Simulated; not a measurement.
# O2Cs2Cu2, PBE0: a self-consistent calculation at fixed positions

Program: an electronic-structure code (development build), plane waves with its own PAW datasets. The cell matches entry 1536681 of the Crystallography Open Database, at 1.021 times its volume per atom.

## Input

Lengths are in Å, energies in eV and positions fractional. Keys for the starting density, mixing and convergence are left out.

```yaml
crystal:
  lattice:
    - [-5.12207855, 0.0, 0.0]
    - [0.0, -5.15531264, 2.97042286]
    - [0.0, 5.15531264, 2.97042286]
  atoms:
    - { symbol: O, position: [0.75, 0.1337, 0.8679] }
    - { symbol: O, position: [0.25, 0.8679, 0.1337] }
    - { symbol: Cs, position: [0.75, 0.6725, 0.3275] }
    - { symbol: Cs, position: [0.25, 0.3275, 0.6725] }
    - { symbol: Cu, position: [0.0, 0.0062, 0.0062], spin: 1.0 }
    - { symbol: Cu, position: [0.5, 0.0062, 0.0062], spin: 1.0 }
kpoints:
  mp_grid: { grid: [2, 2, 2], shift: [0, 0, 0] }
magnetization:
  spin_polarized: true
scf:
  occupations: { method: fermi_dirac }
hamiltonian:
  pseudopotentials: { kind: paw }
  xc: pbe0
basis:
  ecutwfc: 420
```

## Result

The hybrid ran on the mesh above. Its free energy and density were then corrected to a 4×4×4 mesh, by adding the change that a PBE run showed between the two meshes.

- Free energy: -25733.3001 eV per cell, -4288.8833 eV per atom (its zero depends on the PAW datasets)
- Valence electrons: 68
- k-points at the start of the run: 6
- Spin: collinear, with every site's spin moment under 0.01 μB

Electrons near each atom are the smooth valence density's integral over a sphere (radii in Å: O 0.95, Cs 1.40, Cu 1.40). The spheres may overlap, only waves up to 11 Å⁻¹ are summed, and the values aren't ionic charges.

| Atom | Electrons |
|---|---|
| O 1 | 5.64 |
| O 2 | 5.64 |
| Cs 3 | 6.71 |
| Cs 4 | 6.71 |
| Cu 5 | 19.03 |
| Cu 6 | 19.03 |

Long-wave Fourier components of the smooth valence density, as the integral over the cell of the density times exp(-iG·r), in electrons:

| h k l | d, Å | Re | Im |
|---|---|---|---|
| 0 1 -1 | 5.155 | 26.4 | 0.00 |
| 0 0 1 | 5.147 | 36.4 | -1.38 |
| 0 1 0 | 5.147 | 36.4 | -1.38 |
| 1 1 -1 | 3.634 | 17.1 | 0.00 |
| 1 -1 1 | 3.634 | -17.1 | 0.00 |
| 1 0 1 | 3.631 | -0.18 | 0.03 |
| 1 0 -1 | 3.631 | 0.18 | 0.03 |
| 1 1 0 | 3.631 | 0.18 | -0.03 |
| 1 -1 0 | 3.631 | -0.18 | -0.03 |
| 0 1 -2 | 2.975 | 27.6 | 1.10 |
| 0 2 -1 | 2.975 | 27.6 | -1.10 |
| 0 1 1 | 2.970 | 43.7 | -2.35 |
| 0 2 -2 | 2.578 | 17.6 | 0.00 |
| 0 0 2 | 2.574 | 23.7 | -2.09 |

This state isn't known to be the ground state.
